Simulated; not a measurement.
# Ba3O5Zn3, a composed functional: a self-consistent calculation at fixed positions

Program: an electronic-structure code (development build), plane waves with its own PAW datasets. The cell is a crystal's, with a point defect. It was generated, and needn't be a real material.

## Input

Lengths are in Å, energies in eV and positions fractional. Keys for the starting density, mixing and convergence are left out.

```yaml
crystal:
  lattice:
    - [5.857374, 0.053982, -0.02444]
    - [-2.881937, 5.053901, 0.010543]
    - [-0.027961, -0.002216, 6.592622]
  atoms:
    - { symbol: Ba, position: [0.347777, 0.99224, 0.338237] }
    - { symbol: Ba, position: [0.999601, 0.352069, 0.66938] }
    - { symbol: Ba, position: [0.650145, 0.646559, 0.99919] }
    - { symbol: O, position: [0.697896, 0.110237, 0.0497] }
    - { symbol: O, position: [0.877476, 0.580017, 0.364621] }
    - { symbol: O, position: [0.420042, 0.290785, 0.708912] }
    - { symbol: O, position: [0.585413, 0.887136, 0.621002] }
    - { symbol: O, position: [0.293387, 0.420585, 0.297915] }
    - { symbol: Zn, position: [0.41059, 0.997543, 0.828081] }
    - { symbol: Zn, position: [0.986634, 0.415324, 0.166123] }
    - { symbol: Zn, position: [0.583879, 0.581926, 0.49593] }
kpoints:
  mp_grid: { grid: [4, 4, 3], shift: [0.5, 0.5, 0.5] }
magnetization:
  spin_polarized: false
scf:
  occupations: { method: fermi_dirac }
  lower_state_search: "off"
hamiltonian:
  pseudopotentials: { kind: paw }
  xc: { exchange: { b88: 0.13, slater: 0.87 }, correlation: pbesol }
basis:
  ecutwfc: 420
```

## Result

- Free energy: -29745.1803 eV per cell, -2704.1073 eV per atom (its zero depends on the PAW datasets)
- Energy extrapolated to zero smearing: -29745.1756 eV per cell
- Valence electrons: 96
- k-points at the start of the run: 24
- Spin: not polarised

Electrons near each atom are the smooth valence density's integral over a sphere (radii in Å: Ba 1.40, O 0.95, Zn 1.40). The spheres may overlap, only waves up to 11 Å⁻¹ are summed, and the values aren't ionic charges.

| Atom | Electrons |
|---|---|
| Ba 1 | 7.42 |
| Ba 2 | 7.38 |
| Ba 3 | 7.41 |
| O 4 | 5.59 |
| O 5 | 5.62 |
| O 6 | 5.62 |
| O 7 | 5.60 |
| O 8 | 5.59 |
| Zn 9 | 11.83 |
| Zn 10 | 11.90 |
| Zn 11 | 11.96 |

Long-wave Fourier components of the smooth valence density, as its integral over the cell times exp(-iG·r), in electrons:

| h k l | d, Å | Re | Im |
|---|---|---|---|
| 0 0 1 | 6.592 | -5.91 | -1.89 |
| 1 0 0 | 5.115 | -17.4 | 4.25 |
| 0 1 0 | 5.080 | -11.5 | -4.84 |
| 1 -1 0 | 5.034 | -9.81 | 1.65 |
| 1 0 -1 | 4.056 | 4.36 | 18.6 |
| 1 0 1 | 4.026 | 7.73 | -14.3 |
| 0 1 -1 | 4.025 | 9.21 | -22.6 |
| 0 1 1 | 4.023 | 10.5 | 10.5 |
| 1 -1 -1 | 4.014 | -15.0 | 0.64 |
| 1 -1 1 | 3.988 | -11.7 | 3.34 |
| 0 0 2 | 3.296 | -4.80 | -2.05 |
| 1 1 0 | 2.955 | -23.4 | -14.3 |
| 2 -1 0 | 2.928 | -18.0 | 8.02 |
| 1 -2 0 | 2.909 | -20.3 | -12.7 |

This state isn't known to be the ground state.
